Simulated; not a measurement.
# Li2SnZn, a composed functional: a self-consistent calculation at fixed positions

Program: an electronic-structure code (development build), plane waves with its own PAW datasets. The cell is strained, with displaced atoms. It was generated, and needn't be a real material.

## Input

Lengths are in Å, energies in eV and positions fractional. Keys for the starting density, mixing and convergence are left out.

```yaml
crystal:
  lattice:
    - [0.054009, 3.228799, 3.407393]
    - [3.299321, 0.061347, 3.400055]
    - [3.297394, 3.219535, 0.063274]
  atoms:
    - { symbol: Li, position: [0.301378, 0.162557, 0.29527] }
    - { symbol: Li, position: [0.723361, 0.782672, 0.718098] }
    - { symbol: Sn, position: [0.026641, 0.032217, 0.938862] }
    - { symbol: Zn, position: [0.574142, 0.45031, 0.459104] }
kpoints:
  mp_grid: { grid: [3, 3, 3], shift: [0, 0, 0] }
magnetization:
  spin_polarized: false
scf:
  occupations: { method: fermi_dirac }
hamiltonian:
  pseudopotentials: { kind: paw }
  xc:
    exchange: pbe
    correlation: pbe
    exx: { coeff: 0.19, omega: 0.164 }
basis:
  ecutwfc: 420
```

## Result

The hybrid ran on the mesh above. Its free energy and density were then corrected to a 5×5×5 mesh, by adding the change that a PBE run showed between the two meshes.

- Free energy: -9756.4620 eV per cell, -2439.1155 eV per atom (its zero depends on the PAW datasets)
- Valence electrons: 32
- k-points at the start of the run: 14
- Spin: not polarised

Electrons near each atom are the smooth valence density's integral over a sphere (radii in Å: Li 1.40, Sn 1.40, Zn 1.40). The spheres may overlap, only waves up to 11 Å⁻¹ are summed, and the values aren't ionic charges.

| Atom | Electrons |
|---|---|
| Li 1 | 2.90 |
| Li 2 | 2.86 |
| Sn 3 | 12.26 |
| Zn 4 | 11.01 |

Long-wave Fourier components of the smooth valence density, as its integral over the cell times exp(-iG·r), in electrons:

| h k l | d, Å | Re | Im |
|---|---|---|---|
| 1 1 1 | 3.852 | 0.88 | -0.81 |
| 1 0 0 | 3.768 | 0.11 | 2.69 |
| 0 0 1 | 3.756 | -1.16 | 1.29 |
| 0 1 0 | 3.756 | 2.12 | -4.57 |
| 1 1 0 | 3.371 | 13.3 | -5.01 |
| 0 1 1 | 3.271 | 12.2 | 5.87 |
| 1 0 1 | 3.193 | 13.5 | 0.44 |
| 1 2 1 | 2.367 | 16.0 | 2.42 |
| 2 1 1 | 2.343 | 15.9 | -3.60 |
| 1 0 -1 | 2.328 | 13.8 | -8.13 |
| 1 1 2 | 2.303 | 15.3 | 4.94 |
| 0 1 -1 | 2.294 | 14.7 | -2.47 |
| 1 -1 0 | 2.267 | 13.5 | -5.38 |
| 2 2 1 | 2.042 | -1.42 | -1.54 |

This state isn't known to be the ground state.
